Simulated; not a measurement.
# AuPbTb, PBE: a self-consistent calculation at fixed positions

Program: an electronic-structure code (development build), plane waves with its own PAW datasets. The cell is strained, with displaced atoms. It was generated, and needn't be a real material.

## Input

Lengths are in Å, energies in eV and positions fractional. Keys for the starting density, mixing and convergence are left out.

```yaml
crystal:
  lattice:
    - [0.124714, 3.285665, 3.240294]
    - [3.314494, 0.151659, 3.21335]
    - [3.452338, 3.396564, 0.013815]
  atoms:
    - { symbol: Au, position: [0.252553, 0.262042, 0.193926] }
    - { symbol: Pb, position: [0.940753, 0.020748, 0.063553] }
    - { symbol: Tb, position: [0.555914, 0.495041, 0.481681] }
kpoints:
  mp_grid: { grid: [5, 5, 5], shift: [0.0, 0.0, 0.0] }
magnetization:
  spin_polarized: false
scf:
  occupations: { method: fermi_dirac }
  lower_state_search: "off"
hamiltonian:
  pseudopotentials: { kind: paw }
  xc: pbe
basis:
  ecutwfc: 420
```

## Result

- Free energy: -34994.5439 eV per cell, -11664.8480 eV per atom (its zero depends on the PAW datasets)
- Energy extrapolated to zero smearing: -34994.1365 eV per cell
- Valence electrons: 52
- k-points at the start of the run: 63
- Spin: not polarised

Electrons near each atom are the smooth valence density's integral over a sphere (radii in Å: Au 1.40, Pb 1.40, Tb 1.40). The spheres may overlap, only waves up to 11 Å⁻¹ are summed, and the values aren't ionic charges.

| Atom | Electrons |
|---|---|
| Au 1 | 18.24 |
| Pb 2 | 12.36 |
| Tb 3 | 17.12 |

Long-wave Fourier components of the smooth valence density, as its integral over the cell times exp(-iG·r), in electrons:

| h k l | d, Å | Re | Im |
|---|---|---|---|
| 1 1 1 | 3.881 | -7.85 | 15.0 |
| 0 0 1 | 3.859 | -0.18 | -18.4 |
| 1 0 0 | 3.693 | -4.31 | -5.75 |
| 0 1 0 | 3.652 | -5.44 | -15.1 |
| 0 1 1 | 3.313 | 7.30 | -5.81 |
| 1 0 1 | 3.257 | 8.34 | -7.24 |
| 1 1 0 | 3.220 | 7.06 | -0.83 |
| 1 1 2 | 2.421 | 22.1 | 1.47 |
| 1 0 -1 | 2.314 | 20.2 | -3.55 |
| 2 1 1 | 2.305 | 21.4 | -1.59 |
| 1 2 1 | 2.304 | 22.7 | -1.47 |
| 0 1 -1 | 2.275 | 21.8 | -2.91 |
| 1 -1 0 | 2.235 | 21.0 | -0.37 |
| 0 1 2 | 2.035 | -9.29 | 0.22 |

This state isn't known to be the ground state.
